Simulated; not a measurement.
# Pd2Cl4, a composed functional: a self-consistent calculation at fixed positions

Program: an electronic-structure code (development build), plane waves with its own PAW datasets. The cell is a known structure type with other elements put in, then strained and with its atoms displaced. It was generated, and needn't be a real material.

## Input

Lengths are in Å, energies in eV and positions fractional. Keys for the starting density, mixing and convergence are left out.

```yaml
crystal:
  lattice:
    - [6.074342, 0.06907, 0.055241]
    - [0.06907, 6.093688, -0.065178]
    - [0.037775, -0.04457, 4.056619]
  atoms:
    - { symbol: Pd, position: [0.034411, 0.02903, 0.971681], spin: 1.0 }
    - { symbol: Pd, position: [0.473604, 0.538548, 0.5204], spin: -1.0 }
    - { symbol: Cl, position: [0.319996, 0.269492, 0.022806] }
    - { symbol: Cl, position: [0.229247, 0.811121, 0.458836] }
    - { symbol: Cl, position: [0.687295, 0.665002, 0.011179] }
    - { symbol: Cl, position: [0.82988, 0.18267, 0.50115] }
kpoints:
  mp_grid: { grid: [3, 3, 5], shift: [0, 0, 0] }
magnetization:
  spin_polarized: true
scf:
  occupations: { method: methfessel_paxton, width: 0.2089 }
hamiltonian:
  pseudopotentials: { kind: paw }
  xc:
    exchange: pbe
    correlation: pbe
    exx: { coeff: 0.231, omega: 0.208 }
basis:
  ecutwfc: 420
```

## Result

- Free energy: -18272.2781 eV per cell, -3045.3797 eV per atom (its zero depends on the PAW datasets)
- Energy extrapolated to zero smearing: -18272.2781 eV per cell
- Valence electrons: 64
- k-points at the start of the run: 23
- Spin: collinear
- Total spin moment of the cell: about 0.0 μB

Electrons near each atom are the smooth valence density's integral over a sphere (radii in Å: Pd 1.40, Cl 1.28). The spheres may overlap, only waves up to 11 Å⁻¹ are summed, and the values aren't ionic charges. The spin moments are the program's own, from other spheres that don't overlap.

| Atom | Electrons | Spin moment, μB |
|---|---|---|
| Pd 1 | 16.90 | 1.16 |
| Pd 2 | 16.94 | -1.12 |
| Cl 3 | 6.22 | 0.01 |
| Cl 4 | 6.29 | 0.01 |
| Cl 5 | 6.16 | -0.20 |
| Cl 6 | 6.17 | 0.18 |

Long-wave Fourier components of the smooth valence density, as its integral over the cell times exp(-iG·r), in electrons:

| h k l | d, Å | Re | Im |
|---|---|---|---|
| 0 1 0 | 6.091 | 1.12 | 0.21 |
| 1 0 0 | 6.072 | -1.32 | -6.55 |
| 1 1 0 | 4.351 | 29.8 | -9.67 |
| 1 -1 0 | 4.252 | 29.2 | 4.49 |
| 0 0 1 | 4.055 | -0.01 | 2.00 |
| 0 1 -1 | 3.410 | 17.8 | -6.19 |
| 1 0 1 | 3.402 | 18.0 | 0.66 |
| 1 0 -1 | 3.344 | 19.0 | -0.98 |
| 0 1 1 | 3.342 | 19.0 | -5.17 |
| 0 2 0 | 3.046 | 11.2 | -12.1 |
| 2 0 0 | 3.036 | 11.6 | 1.17 |
| 1 -1 1 | 2.977 | 11.3 | -4.17 |
| 1 1 -1 | 2.970 | -13.3 | -6.47 |
| 1 1 1 | 2.963 | -11.7 | -0.31 |

This state isn't known to be the ground state.
